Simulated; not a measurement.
# S6Au5Cs, r2SCAN: a self-consistent calculation at fixed positions

Program: an electronic-structure code (development build), plane waves with its own PAW datasets. The cell is a stack of two films. It was generated, and needn't be a real material.

## Input

Lengths are in Å, energies in eV and positions fractional. Keys for the starting density, mixing and convergence are left out.

```yaml
crystal:
  lattice:
    - [4.895021, 0.093244, -0.058228]
    - [-0.116598, -6.165231, 0.02435]
    - [-0.127383, -0.042599, 10.431818]
  atoms:
    - { symbol: S, position: [0.330353, 0.024622, 0.073297] }
    - { symbol: S, position: [0.460933, 0.527053, 0.359672] }
    - { symbol: S, position: [0.707436, 0.036344, 0.271893] }
    - { symbol: S, position: [0.204784, 0.537072, 0.09693] }
    - { symbol: Au, position: [0.978059, 0.28028, 0.188515] }
    - { symbol: Au, position: [0.922203, 0.786569, 0.195256] }
    - { symbol: S, position: [0.785856, 0.079024, 0.878749] }
    - { symbol: S, position: [0.134493, 0.540845, 0.689869] }
    - { symbol: Au, position: [0.464255, 0.819431, 0.786242] }
    - { symbol: Au, position: [0.41949, 0.594885, 0.528549] }
    - { symbol: Au, position: [0.462241, 0.333136, 0.773546] }
    - { symbol: Cs, position: [0.917717, 0.082191, 0.536027] }
kpoints:
  mp_grid: { grid: [4, 3, 2], shift: [0.5, 0.0, 0.0] }
magnetization:
  spin_polarized: false
scf:
  occupations: { method: gaussian, width: 0.1825 }
  lower_state_search: "off"
hamiltonian:
  pseudopotentials: { kind: paw }
  xc: r2scan
basis:
  ecutwfc: 500
```

## Result

- Free energy: -76933.2628 eV per cell, -6411.1052 eV per atom (its zero depends on the PAW datasets)
- Energy extrapolated to zero smearing: -76933.2174 eV per cell
- Valence electrons: 140
- k-points at the start of the run: 12
- Spin: not polarised

Electrons near each atom are the smooth valence density's integral over a sphere (radii in Å: S 1.32, Au 1.40, Cs 1.40). The spheres may overlap, only waves up to 11 Å⁻¹ are summed, and the values aren't ionic charges.

| Atom | Electrons |
|---|---|
| S 1 | 4.90 |
| S 2 | 6.29 |
| S 3 | 5.84 |
| S 4 | 5.50 |
| Au 5 | 18.21 |
| Au 6 | 18.10 |
| S 7 | 5.17 |
| S 8 | 5.59 |
| Au 9 | 17.78 |
| Au 10 | 18.62 |
| Au 11 | 17.90 |
| Cs 12 | 6.71 |

Long-wave Fourier components of the smooth valence density, as its integral over the cell times exp(-iG·r), in electrons:

| h k l | d, Å | Re | Im |
|---|---|---|---|
| 0 0 1 | 10.429 | 1.38 | 0.35 |
| 0 1 0 | 6.162 | -9.22 | 5.66 |
| 0 1 1 | 5.322 | 14.7 | -12.3 |
| 0 1 -1 | 5.288 | 16.4 | -2.75 |
| 0 0 2 | 5.215 | -37.2 | -18.3 |
| 1 0 0 | 4.891 | -12.4 | -6.19 |
| 1 0 -1 | 4.470 | -0.71 | 53.0 |
| 1 0 1 | 4.388 | 29.9 | -44.2 |
| 0 1 2 | 3.995 | -4.65 | 11.2 |
| 0 1 -2 | 3.966 | -6.87 | -1.55 |
| 1 -1 0 | 3.904 | 9.04 | 30.0 |
| 1 1 0 | 3.762 | 16.5 | 8.38 |
| 1 -1 -1 | 3.685 | -10.0 | -8.79 |
| 1 -1 1 | 3.628 | -11.9 | -17.1 |

This state isn't known to be the ground state.
